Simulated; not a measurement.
# Rb2O6N2, PBE: a self-consistent calculation at fixed positions

Program: an electronic-structure code (development build), plane waves with its own PAW datasets. The cell is strained, with displaced atoms. It was generated, and needn't be a real material.

## Input

Lengths are in Å, energies in eV and positions fractional. Keys for the starting density, mixing and convergence are left out.

```yaml
crystal:
  lattice:
    - [5.588124, 0.041476, -0.051727]
    - [0.037919, 5.18218, 0.102536]
    - [-0.043795, 0.094956, 4.706253]
  atoms:
    - { symbol: Rb, position: [0.005638, 0.520118, 0.597647] }
    - { symbol: Rb, position: [0.506159, 0.01492, 0.419146] }
    - { symbol: O, position: [0.993086, 0.004839, 0.245536] }
    - { symbol: O, position: [0.499595, 0.510494, 0.755855] }
    - { symbol: O, position: [0.21882, 0.000992, 0.879979] }
    - { symbol: O, position: [0.794275, 0.990735, 0.865639] }
    - { symbol: O, position: [0.694746, 0.510422, 0.142961] }
    - { symbol: O, position: [0.315815, 0.493176, 0.135593] }
    - { symbol: "N", position: [0.006006, 0.005576, 0.003545] }
    - { symbol: "N", position: [0.508408, 0.492817, 0.010417] }
kpoints:
  mp_grid: { grid: [3, 4, 4], shift: [0.5, 0.5, 0.0] }
magnetization:
  spin_polarized: false
scf:
  occupations: { method: fermi_dirac }
  lower_state_search: "off"
hamiltonian:
  pseudopotentials: { kind: paw }
  xc: pbe
basis:
  ecutwfc: 420
```

## Result

- Free energy: -10700.8001 eV per cell, -1070.0800 eV per atom (its zero depends on the PAW datasets)
- Energy extrapolated to zero smearing: -10700.8001 eV per cell
- Valence electrons: 64
- k-points at the start of the run: 24
- Spin: not polarised

Electrons near each atom are the smooth valence density's integral over a sphere (radii in Å: Rb 1.40, O 0.95, N 1.02). The spheres may overlap, only waves up to 11 Å⁻¹ are summed, and the values aren't ionic charges.

| Atom | Electrons |
|---|---|
| Rb 1 | 7.49 |
| Rb 2 | 7.51 |
| O 3 | 6.25 |
| O 4 | 6.13 |
| O 5 | 5.82 |
| O 6 | 5.82 |
| O 7 | 6.10 |
| O 8 | 6.05 |
| N 9 | 6.68 |
| N 10 | 7.21 |

Long-wave Fourier components of the smooth valence density, as the integral over the cell of the density times exp(-iG·r), in electrons:

| h k l | d, Å | Re | Im |
|---|---|---|---|
| 1 0 0 | 5.587 | -1.56 | 0.33 |
| 0 1 0 | 5.179 | 0.01 | 0.49 |
| 0 0 1 | 4.703 | 11.7 | -0.27 |
| 1 1 0 | 3.827 | 11.5 | 0.91 |
| 1 -1 0 | 3.769 | 13.0 | -0.67 |
| 1 0 -1 | 3.632 | -0.87 | -0.79 |
| 1 0 1 | 3.565 | -0.05 | -0.13 |
| 0 1 1 | 3.553 | -0.98 | -0.62 |
| 0 1 -1 | 3.414 | 1.37 | 0.25 |
| 1 -1 -1 | 3.003 | 17.3 | 1.70 |
| 1 1 1 | 2.993 | 15.7 | -2.92 |
| 1 1 -1 | 2.945 | 16.0 | -0.03 |
| 1 -1 1 | 2.883 | 16.1 | -1.72 |
| 2 0 0 | 2.793 | 7.45 | 0.39 |

This state isn't known to be the ground state.
